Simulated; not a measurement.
# Nd2S4K2, r2SCAN +U: a self-consistent calculation at fixed positions

Program: an electronic-structure code (development build), plane waves with its own PAW datasets. The cell is a known structure type with other elements put in, at an estimated volume. It was generated, and needn't be a real material.

## Input

Lengths are in Å, energies in eV and positions fractional. Keys for the starting density, mixing and convergence are left out.

```yaml
crystal:
  lattice:
    - [0.0, 7.16084587, 0.0]
    - [4.13431747, 0.0, 0.0]
    - [-2.06715874, 1.19347163, 7.5227329]
  atoms:
    - { symbol: Nd, position: [0.25, 0.25, 0.5], spin: 3.0 }
    - { symbol: Nd, position: [0.75, 0.75, 0.5], spin: -3.0 }
    - { symbol: S, position: [0.38365, 0.84905, 0.6981] }
    - { symbol: S, position: [0.88365, 0.34905, 0.6981] }
    - { symbol: S, position: [0.11635, 0.65095, 0.3019] }
    - { symbol: S, position: [0.61635, 0.15095, 0.3019] }
    - { symbol: K, position: [0.0, 0.0, 0.0] }
    - { symbol: K, position: [0.5, 0.5, 0.0] }
kpoints:
  mp_grid: { grid: [3, 5, 3], shift: [0.5, 0.0, 0.0] }
magnetization:
  spin_polarized: true
scf:
  occupations: { method: gaussian, width: 0.0109 }
hamiltonian:
  pseudopotentials: { kind: paw }
  xc: r2scan
  hubbard:
    projectors: all-electron-ortho-atomic
    sites: [{ species: Nd, l: f, u_eff: 2.79 }]
basis:
  ecutwfc: 500
```

## Result

- Free energy: -21415.4500 eV per cell, -2676.9313 eV per atom (its zero depends on the PAW datasets)
- Energy extrapolated to zero smearing: -21415.4500 eV per cell
- Valence electrons: 70
- k-points at the start of the run: 23
- Spin: collinear
- Total spin moment of the cell: about 0.0 μB

Electrons near each atom are the smooth valence density's integral over a sphere (radii in Å: Nd 1.40, S 1.32, K 1.40). The spheres may overlap, only waves up to 11 Å⁻¹ are summed, and the values aren't ionic charges. The spin moments are the program's own, from other spheres that don't overlap.

| Atom | Electrons | Spin moment, μB |
|---|---|---|
| Nd 1 | 11.43 | 3.01 |
| Nd 2 | 11.43 | -3.01 |
| S 3 | 5.41 | -0.01 |
| S 4 | 5.41 | 0.01 |
| S 5 | 5.41 | -0.01 |
| S 6 | 5.41 | 0.01 |
| K 7 | 7.83 | 0.00 |
| K 8 | 7.83 | 0.00 |

Long-wave Fourier components of the smooth valence density, as its integral over the cell times exp(-iG·r), in electrons:

| h k l | d, Å | Re | Im |
|---|---|---|---|
| 0 0 1 | 7.523 | -15.1 | 0.00 |
| 0 0 2 | 3.761 | 16.6 | 0.00 |
| 1 -1 1 | 3.536 | -2.45 | 0.00 |
| 1 1 0 | 3.536 | -2.45 | 0.00 |
| 2 0 0 | 3.536 | -2.45 | 0.00 |
| 1 1 -1 | 3.413 | 13.3 | 0.00 |
| 1 -1 0 | 3.413 | 13.4 | 0.00 |
| 2 0 1 | 3.413 | 13.4 | 0.00 |
| 2 0 -1 | 3.023 | 33.3 | 0.00 |
| 1 1 1 | 3.023 | 33.3 | 0.00 |
| 1 -1 2 | 3.023 | 33.3 | 0.00 |
| 1 1 -2 | 2.805 | 2.45 | 0.00 |
| 1 -1 -1 | 2.805 | 2.46 | 0.00 |
| 2 0 2 | 2.805 | 2.45 | 0.00 |

This state isn't known to be the ground state. An open f shell has many self-consistent states, and a run often ends in a higher one.
